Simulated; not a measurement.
# In2Sb4S8Br2, r2SCAN: a self-consistent calculation at fixed positions

Program: an electronic-structure code (development build), plane waves with its own PAW datasets. The cell is strained, with displaced atoms. It was generated, and needn't be a real material.

## Input

Lengths are in Å, energies in eV and positions fractional. Keys for the starting density, mixing and convergence are left out.

```yaml
crystal:
  lattice:
    - [0.038076, 3.907393, -0.007063]
    - [10.038983, -1.854362, 0.110599]
    - [-4.488225, 1.928852, -10.28534]
  atoms:
    - { symbol: In, position: [0.303493, 0.086738, 0.436411] }
    - { symbol: In, position: [0.626432, 0.896725, 0.571197] }
    - { symbol: Sb, position: [0.097602, 0.308835, 0.172755] }
    - { symbol: Sb, position: [0.896028, 0.681579, 0.768403] }
    - { symbol: Sb, position: [0.755591, 0.299361, 0.891906] }
    - { symbol: Sb, position: [0.281275, 0.680995, 0.099267] }
    - { symbol: S, position: [0.254223, 0.069538, 0.642961] }
    - { symbol: S, position: [0.79428, 0.947779, 0.376193] }
    - { symbol: S, position: [0.285466, 0.505452, 0.873543] }
    - { symbol: S, position: [0.65985, 0.477555, 0.12713] }
    - { symbol: S, position: [0.185732, 0.18269, 0.96117] }
    - { symbol: S, position: [0.86517, 0.853773, 0.063189] }
    - { symbol: S, position: [0.454702, 0.114137, 0.210244] }
    - { symbol: S, position: [0.44125, 0.890473, 0.811682] }
    - { symbol: Br, position: [0.879976, 0.316969, 0.5309] }
    - { symbol: Br, position: [0.111695, 0.64059, 0.454835] }
kpoints:
  mp_grid: { grid: [5, 2, 2], shift: [0.5, 0.0, 0.5] }
magnetization:
  spin_polarized: false
scf:
  occupations: { method: gaussian, width: 0.0184 }
  lower_state_search: "off"
hamiltonian:
  pseudopotentials: { kind: paw }
  xc: r2scan
basis:
  ecutwfc: 500
```

## Result

- Free energy: -50056.2491 eV per cell, -3128.5156 eV per atom (its zero depends on the PAW datasets)
- Energy extrapolated to zero smearing: -50056.2491 eV per cell
- Valence electrons: 148
- k-points at the start of the run: 10
- Spin: not polarised

Electrons near each atom are the smooth valence density's integral over a sphere (radii in Å: In 1.40, Sb 1.40, S 1.32, Br 1.40). The spheres may overlap, only waves up to 11 Å⁻¹ are summed, and the values aren't ionic charges.

| Atom | Electrons |
|---|---|
| In 1 | 11.66 |
| In 2 | 11.48 |
| Sb 3 | 13.10 |
| Sb 4 | 12.68 |
| Sb 5 | 12.95 |
| Sb 6 | 12.91 |
| S 7 | 5.53 |
| S 8 | 5.59 |
| S 9 | 5.31 |
| S 10 | 5.35 |
| S 11 | 5.61 |
| S 12 | 5.07 |
| S 13 | 5.15 |
| S 14 | 5.14 |
| Br 15 | 6.09 |
| Br 16 | 6.02 |

Long-wave Fourier components of the smooth valence density, as its integral over the cell times exp(-iG·r), in electrons:

| h k l | d, Å | Re | Im |
|---|---|---|---|
| 0 0 1 | 10.233 | 10.1 | 1.38 |
| 0 1 0 | 9.168 | 5.61 | -2.80 |
| 0 1 -1 | 8.880 | -16.3 | -4.55 |
| 0 1 1 | 5.753 | -37.8 | -4.80 |
| 0 1 -2 | 5.542 | -2.54 | -6.70 |
| 0 0 2 | 5.117 | 9.62 | -6.69 |
| 0 2 -1 | 5.024 | -19.1 | 6.05 |
| 0 2 0 | 4.584 | -17.6 | -2.23 |
| 0 2 -2 | 4.440 | -2.32 | -2.20 |
| 0 1 2 | 3.845 | 18.6 | -1.22 |
| 1 0 0 | 3.828 | 7.15 | -4.93 |
| 1 -1 1 | 3.803 | 10.2 | 0.21 |
| 0 1 -3 | 3.739 | -16.2 | 2.85 |
| 1 0 1 | 3.716 | -14.2 | -2.57 |

This state isn't known to be the ground state.
